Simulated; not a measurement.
# Zr2Ti2As2, a composed functional: a self-consistent calculation at fixed positions

Program: an electronic-structure code (development build), plane waves with its own PAW datasets. The cell matches entry 4000091 of the Crystallography Open Database, at 0.966 times its volume per atom.

## Input

Lengths are in Å, energies in eV and positions fractional. Keys for the starting density, mixing and convergence are left out.

```yaml
crystal:
  lattice:
    - [-1.8747979, 1.8747979, 7.31669439]
    - [1.8747979, -1.8747979, 7.31669439]
    - [1.8747979, 1.8747979, -7.31669439]
  atoms:
    - { symbol: Zr, position: [0.32097, 0.32097, 0.0] }
    - { symbol: Zr, position: [0.67903, 0.67903, 0.0] }
    - { symbol: Ti, position: [0.5, 0.0, 0.5] }
    - { symbol: Ti, position: [0.0, 0.5, 0.5] }
    - { symbol: As, position: [0.13029, 0.13029, 0.0] }
    - { symbol: As, position: [0.86971, 0.86971, 0.0] }
kpoints:
  mp_grid: { grid: [5, 5, 7], shift: [0.5, 0.5, 0.0] }
magnetization:
  spin_polarized: false
scf:
  occupations: { method: fermi_dirac }
  lower_state_search: "off"
hamiltonian:
  pseudopotentials: { kind: paw }
  xc: { exchange: { pbe: 0.73, rpw86: 0.27 }, correlation: lda }
basis:
  ecutwfc: 420
```

## Result

- Free energy: -23342.7465 eV per cell, -3890.4578 eV per atom (its zero depends on the PAW datasets)
- Energy extrapolated to zero smearing: -23342.6895 eV per cell
- Valence electrons: 78
- k-points at the start of the run: 54
- Spin: not polarised

Electrons near each atom are the smooth valence density's integral over a sphere (radii in Å: Zr 1.40, Ti 1.40, As 1.40). The spheres may overlap, only waves up to 11 Å⁻¹ are summed, and the values aren't ionic charges.

| Atom | Electrons |
|---|---|
| Zr 1 | 10.16 |
| Zr 2 | 10.16 |
| Ti 3 | 11.21 |
| Ti 4 | 11.21 |
| As 5 | 14.59 |
| As 6 | 14.59 |

Long-wave Fourier components of the smooth valence density, as its integral over the cell times exp(-iG·r), in electrons:

| h k l | d, Å | Re | Im |
|---|---|---|---|
| 1 1 -1 | 7.317 | 6.84 | 0.00 |
| 2 2 -2 | 3.658 | -8.49 | 0.00 |
| 0 1 0 | 3.632 | 9.08 | 0.00 |
| 0 1 -1 | 3.632 | 9.08 | 0.00 |
| 1 0 0 | 3.632 | 9.08 | 0.00 |
| 1 0 -1 | 3.632 | 9.08 | 0.00 |
| 1 2 -2 | 2.973 | -4.21 | 0.00 |
| 1 2 -1 | 2.973 | -4.21 | 0.00 |
| 2 1 -1 | 2.973 | -4.21 | 0.00 |
| 2 1 -2 | 2.973 | -4.21 | 0.00 |
| 0 0 1 | 2.651 | 15.6 | 0.00 |
| 1 -1 0 | 2.651 | 15.6 | 0.00 |
| 0 2 -1 | 2.493 | -19.4 | 0.00 |
| 1 1 0 | 2.493 | -19.4 | 0.00 |

This state isn't known to be the ground state.
